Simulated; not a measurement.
# Nd2Co2SiC, r2SCAN: a self-consistent calculation at fixed positions

Program: an electronic-structure code (development build), plane waves with its own PAW datasets. The cell is strained, with displaced atoms. It was generated, and needn't be a real material.

## Input

Lengths are in Å, energies in eV and positions fractional. Keys for the starting density, mixing and convergence are left out.

```yaml
crystal:
  lattice:
    - [-2.06529, 3.133429, 4.499229]
    - [4.142957, -0.052296, 0.041327]
    - [1.985176, 3.153664, -4.548876]
  atoms:
    - { symbol: Nd, position: [0.300914, 0.801376, 0.680885] }
    - { symbol: Nd, position: [0.682404, 0.199725, 0.305964] }
    - { symbol: Co, position: [0.804553, 0.500537, 0.807253] }
    - { symbol: Co, position: [0.22298, 0.479009, 0.214403] }
    - { symbol: Si, position: [0.990565, 0.983106, 0.996248] }
    - { symbol: C, position: [0.489104, 0.466909, 0.485681] }
kpoints:
  mp_grid: { grid: [4, 5, 4], shift: [0.5, 0.5, 0.5] }
magnetization:
  spin_polarized: false
scf:
  occupations: { method: fermi_dirac }
  lower_state_search: standard
hamiltonian:
  pseudopotentials: { kind: paw }
  xc: r2scan
basis:
  ecutwfc: 500
```

## Result

- Free energy: -25840.2837 eV per cell, -4306.7140 eV per atom (its zero depends on the PAW datasets)
- Energy extrapolated to zero smearing: -25839.8800 eV per cell
- Valence electrons: 70
- k-points at the start of the run: 40
- Spin: not polarised

Electrons near each atom are the smooth valence density's integral over a sphere (radii in Å: Nd 1.40, Co 1.39, Si 1.40, C 1.06). The spheres may overlap, only waves up to 11 Å⁻¹ are summed, and the values aren't ionic charges.

| Atom | Electrons |
|---|---|
| Nd 1 | 11.47 |
| Nd 2 | 11.50 |
| Co 3 | 16.88 |
| Co 4 | 17.27 |
| Si 5 | 3.33 |
| C 6 | 3.93 |

Long-wave Fourier components of the smooth valence density, as its integral over the cell times exp(-iG·r), in electrons:

| h k l | d, Å | Re | Im |
|---|---|---|---|
| 0 0 1 | 5.207 | 0.06 | -1.16 |
| 1 0 0 | 5.132 | -0.60 | -1.12 |
| 1 0 -1 | 4.544 | 21.4 | -0.70 |
| 0 1 0 | 3.797 | -23.7 | -2.22 |
| 1 -1 -1 | 3.740 | -21.5 | 2.94 |
| 1 -1 0 | 3.499 | -16.2 | -0.56 |
| 0 1 1 | 3.419 | -20.6 | 0.50 |
| 1 0 1 | 3.143 | -4.36 | 5.24 |
| 0 1 -1 | 2.807 | 6.77 | -0.76 |
| 1 0 -2 | 2.745 | 16.9 | 0.30 |
| 1 1 0 | 2.742 | 4.12 | 1.33 |
| 2 -1 -1 | 2.739 | 7.18 | 0.76 |
| 1 -1 -2 | 2.721 | 1.22 | -0.82 |
| 2 0 -1 | 2.712 | 14.1 | 0.09 |

This state isn't known to be the ground state.
